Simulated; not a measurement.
# Ge4Zr2, a composed functional: a self-consistent calculation at fixed positions

Program: an electronic-structure code (development build), plane waves with its own PAW datasets. The cell is strained, with displaced atoms. It was generated, and needn't be a real material.

## Input

Lengths are in Å, energies in eV and positions fractional. Keys for the starting density, mixing and convergence are left out.

```yaml
crystal:
  lattice:
    - [3.832899, -0.066119, -0.031714]
    - [2.047098, -7.125537, -0.186656]
    - [0.031473, -0.085784, -3.608844]
  atoms:
    - { symbol: Ge, position: [0.729163, 0.482257, 0.729011] }
    - { symbol: Ge, position: [0.237162, 0.49111, 0.292691] }
    - { symbol: Zr, position: [0.097046, 0.801627, 0.751767] }
    - { symbol: Zr, position: [0.915713, 0.219789, 0.267245] }
    - { symbol: Ge, position: [0.442983, 0.126127, 0.702169] }
    - { symbol: Ge, position: [0.519324, 0.886199, 0.237946] }
kpoints:
  mp_grid: { grid: [3, 2, 3], shift: [0, 0, 0] }
magnetization:
  spin_polarized: false
scf:
  occupations: { method: fermi_dirac, width: 0.1011 }
hamiltonian:
  pseudopotentials: { kind: paw }
  xc:
    exchange: pbe
    correlation: pbe
    exx: { coeff: 0.363, omega: 0.314 }
basis:
  ecutwfc: 420
```

## Result

The hybrid ran on the mesh above. Its free energy and density were then corrected to a 5×3×5 mesh, by adding the change that a PBE run showed between the two meshes.

- Free energy: -25561.7152 eV per cell, -4260.2859 eV per atom (its zero depends on the PAW datasets)
- Valence electrons: 80
- k-points at the start of the run: 10
- Spin: not polarised

Electrons near each atom are the smooth valence density's integral over a sphere (radii in Å: Ge 1.40, Zr 1.40). The spheres may overlap, only waves up to 11 Å⁻¹ are summed, and the values aren't ionic charges.

| Atom | Electrons |
|---|---|
| Ge 1 | 13.34 |
| Ge 2 | 13.29 |
| Zr 3 | 10.18 |
| Zr 4 | 10.49 |
| Ge 5 | 13.45 |
| Ge 6 | 13.39 |

Long-wave Fourier components of the smooth valence density, as its integral over the cell times exp(-iG·r), in electrons:

| h k l | d, Å | Re | Im |
|---|---|---|---|
| 0 1 0 | 7.083 | -1.68 | -3.25 |
| 1 1 0 | 3.731 | -6.80 | -2.55 |
| 1 0 0 | 3.666 | -8.93 | -2.99 |
| 0 0 1 | 3.605 | -7.31 | -0.19 |
| 0 2 0 | 3.542 | 9.85 | 5.07 |
| 0 1 1 | 3.276 | 3.97 | 3.55 |
| 0 1 -1 | 3.153 | 0.44 | 3.86 |
| 1 2 0 | 3.027 | -12.9 | 0.32 |
| 1 -1 0 | 2.925 | -13.9 | -1.68 |
| 1 1 1 | 2.629 | 3.44 | 1.42 |
| 0 2 1 | 2.589 | 8.68 | 2.39 |
| 1 0 1 | 2.574 | -6.65 | 0.66 |
| 1 0 -1 | 2.567 | 9.28 | 3.11 |
| 1 1 -1 | 2.557 | -0.49 | -5.81 |

This state isn't known to be the ground state.
